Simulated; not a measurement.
# Be4S8Cd2, a composed functional: a self-consistent calculation at fixed positions

Program: an electronic-structure code (development build), plane waves with its own PAW datasets. The cell is a slab in vacuum. It was generated, and needn't be a real material.

## Input

Lengths are in Å, energies in eV and positions fractional. Keys for the starting density, mixing and convergence are left out.

```yaml
crystal:
  lattice:
    - [6.865728, 0.0, 0.0]
    - [-3.473961, 6.008036, 0.0]
    - [0.0, 0.0, 21.58413652]
  atoms:
    - { symbol: Be, position: [0.812079, 0.679826, 0.39535516] }
    - { symbol: Be, position: [0.337456, 0.129426, 0.39596018] }
    - { symbol: Be, position: [0.351859, 0.684419, 0.39380774] }
    - { symbol: Be, position: [0.226142, 0.876235, 0.53334734] }
    - { symbol: S, position: [0.935656, 0.689603, 0.59577447] }
    - { symbol: S, position: [0.002881, 0.518963, 0.4578006] }
    - { symbol: S, position: [0.396287, 0.697654, 0.59976663] }
    - { symbol: S, position: [0.862587, 0.162698, 0.60619226] }
    - { symbol: S, position: [0.350282, 0.125572, 0.58403677] }
    - { symbol: S, position: [0.51162, 0.009313, 0.45015296] }
    - { symbol: S, position: [0.542045, 0.524648, 0.46286757] }
    - { symbol: S, position: [0.051212, 0.029717, 0.4579795] }
    - { symbol: Cd, position: [0.859202, 0.177407, 0.4982603] }
    - { symbol: Cd, position: [0.540253, 0.497782, 0.56352026] }
kpoints:
  mp_grid: { grid: [3, 3, 1], shift: [0.0, 0.5, 0.0] }
magnetization:
  spin_polarized: false
scf:
  occupations: { method: fermi_dirac }
  lower_state_search: "off"
hamiltonian:
  pseudopotentials: { kind: paw }
  xc: { exchange: { rpbe: 0.7, pbe: 0.3 }, correlation: pbe }
efield:
  axis: 3
  dipole_correction: true
basis:
  ecutwfc: 420
```

## Result

- Free energy: -24122.2298 eV per cell, -1723.0164 eV per atom (its zero depends on the PAW datasets)
- Energy extrapolated to zero smearing: -24122.1051 eV per cell
- Valence electrons: 96
- k-points at the start of the run: 5
- Spin: not polarised

Electrons near each atom are the smooth valence density's integral over a sphere (radii in Å: Be 1.31, S 1.32, Cd 1.40). The spheres may overlap, only waves up to 11 Å⁻¹ are summed, and the values aren't ionic charges.

| Atom | Electrons |
|---|---|
| Be 1 | 1.37 |
| Be 2 | 1.55 |
| Be 3 | 1.26 |
| Be 4 | 2.17 |
| S 5 | 5.09 |
| S 6 | 5.32 |
| S 7 | 5.17 |
| S 8 | 4.98 |
| S 9 | 5.38 |
| S 10 | 5.43 |
| S 11 | 5.43 |
| S 12 | 5.42 |
| Cd 13 | 19.35 |
| Cd 14 | 19.34 |

Long-wave Fourier components of the smooth valence density, as its integral over the cell times exp(-iG·r), in electrons:

| h k l | d, Å | Re | Im |
|---|---|---|---|
| 0 0 1 | 21.584 | -86.7 | 11.6 |
| 0 0 2 | 10.792 | 62.9 | -18.4 |
| 0 0 3 | 7.195 | -34.1 | 17.8 |
| 0 1 0 | 6.008 | -6.52 | -12.1 |
| 1 -1 0 | 5.979 | 7.23 | 7.23 |
| 1 0 0 | 5.944 | -5.77 | 14.6 |
| 0 1 1 | 5.788 | 5.18 | 7.07 |
| 0 1 -1 | 5.788 | 6.00 | 18.2 |
| 1 -1 1 | 5.762 | -5.55 | -2.29 |
| 1 -1 -1 | 5.762 | -7.22 | -12.7 |
| 1 0 1 | 5.730 | 3.08 | -19.6 |
| 1 0 -1 | 5.730 | 5.97 | -9.02 |
| 0 0 4 | 5.396 | 9.70 | -10.8 |
| 0 1 2 | 5.249 | -2.16 | -3.58 |

This state isn't known to be the ground state.
